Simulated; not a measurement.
# O4F4Sb4, a composed functional: a self-consistent calculation at fixed positions

Program: an electronic-structure code (development build), plane waves with its own PAW datasets. The cell is a known structure type with other elements put in, at an estimated volume, with no exact symmetry. It was generated, and needn't be a real material.

## Input

Lengths are in Å, energies in eV and positions fractional. Keys for the starting density, mixing and convergence are left out.

```yaml
crystal:
  lattice:
    - [9.06303452, 0.0362175, 0.01833477]
    - [0.01673111, 4.15727524, -0.00780277]
    - [0.01132981, -0.01043778, 5.51498409]
  atoms:
    - { symbol: O, position: [0.09568, 0.747431, 0.091319] }
    - { symbol: O, position: [0.447378, 0.265059, 0.625907] }
    - { symbol: O, position: [0.536445, 0.766589, 0.366972] }
    - { symbol: O, position: [0.964109, 0.263082, 0.93722] }
    - { symbol: F, position: [0.253583, 0.259552, 0.096692] }
    - { symbol: F, position: [0.245081, 0.760826, 0.580436] }
    - { symbol: F, position: [0.768848, 0.236059, 0.470739] }
    - { symbol: F, position: [0.732739, 0.723765, 0.979419] }
    - { symbol: Sb, position: [0.073375, 0.273119, 0.23736] }
    - { symbol: Sb, position: [0.442059, 0.723204, 0.730628] }
    - { symbol: Sb, position: [0.574208, 0.304286, 0.279617] }
    - { symbol: Sb, position: [0.911684, 0.788993, 0.78677] }
kpoints:
  mp_grid: { grid: [2, 4, 3], shift: [0.5, 0.5, 0.0] }
magnetization:
  spin_polarized: false
scf:
  occupations: { method: fermi_dirac }
  lower_state_search: "off"
hamiltonian:
  pseudopotentials: { kind: paw }
  xc: { exchange: rpw86, correlation: pbe }
basis:
  ecutwfc: 420
```

## Result

- Free energy: -31691.6879 eV per cell, -2640.9740 eV per atom (its zero depends on the PAW datasets)
- Energy extrapolated to zero smearing: -31691.6879 eV per cell
- Valence electrons: 112
- k-points at the start of the run: 12
- Spin: not polarised

Electrons near each atom are the smooth valence density's integral over a sphere (radii in Å: O 0.95, F 0.96, Sb 1.40). The spheres may overlap, only waves up to 11 Å⁻¹ are summed, and the values aren't ionic charges.

| Atom | Electrons |
|---|---|
| O 1 | 5.59 |
| O 2 | 5.70 |
| O 3 | 5.70 |
| O 4 | 5.72 |
| F 5 | 6.80 |
| F 6 | 6.70 |
| F 7 | 6.67 |
| F 8 | 6.71 |
| Sb 9 | 13.59 |
| Sb 10 | 13.17 |
| Sb 11 | 13.02 |
| Sb 12 | 12.92 |

Long-wave Fourier components of the smooth valence density, as its integral over the cell times exp(-iG·r), in electrons:

| h k l | d, Å | Re | Im |
|---|---|---|---|
| 1 0 0 | 9.063 | -1.65 | -0.36 |
| 0 0 1 | 5.515 | 1.89 | -2.20 |
| 1 0 1 | 4.720 | 18.1 | -1.68 |
| 1 0 -1 | 4.703 | 22.0 | 1.41 |
| 2 0 0 | 4.531 | 17.8 | -2.25 |
| 0 1 0 | 4.157 | -5.18 | 0.17 |
| 1 1 0 | 3.790 | 4.56 | -2.68 |
| 1 -1 0 | 3.767 | 5.51 | 4.16 |
| 2 0 1 | 3.508 | -37.0 | -1.72 |
| 2 0 -1 | 3.494 | 36.3 | -3.50 |
| 0 1 -1 | 3.326 | 31.3 | -1.21 |
| 0 1 1 | 3.314 | -33.8 | 7.64 |
| 1 1 -1 | 3.126 | -14.4 | -4.72 |
| 1 1 1 | 3.121 | -22.3 | 3.09 |

This state isn't known to be the ground state.
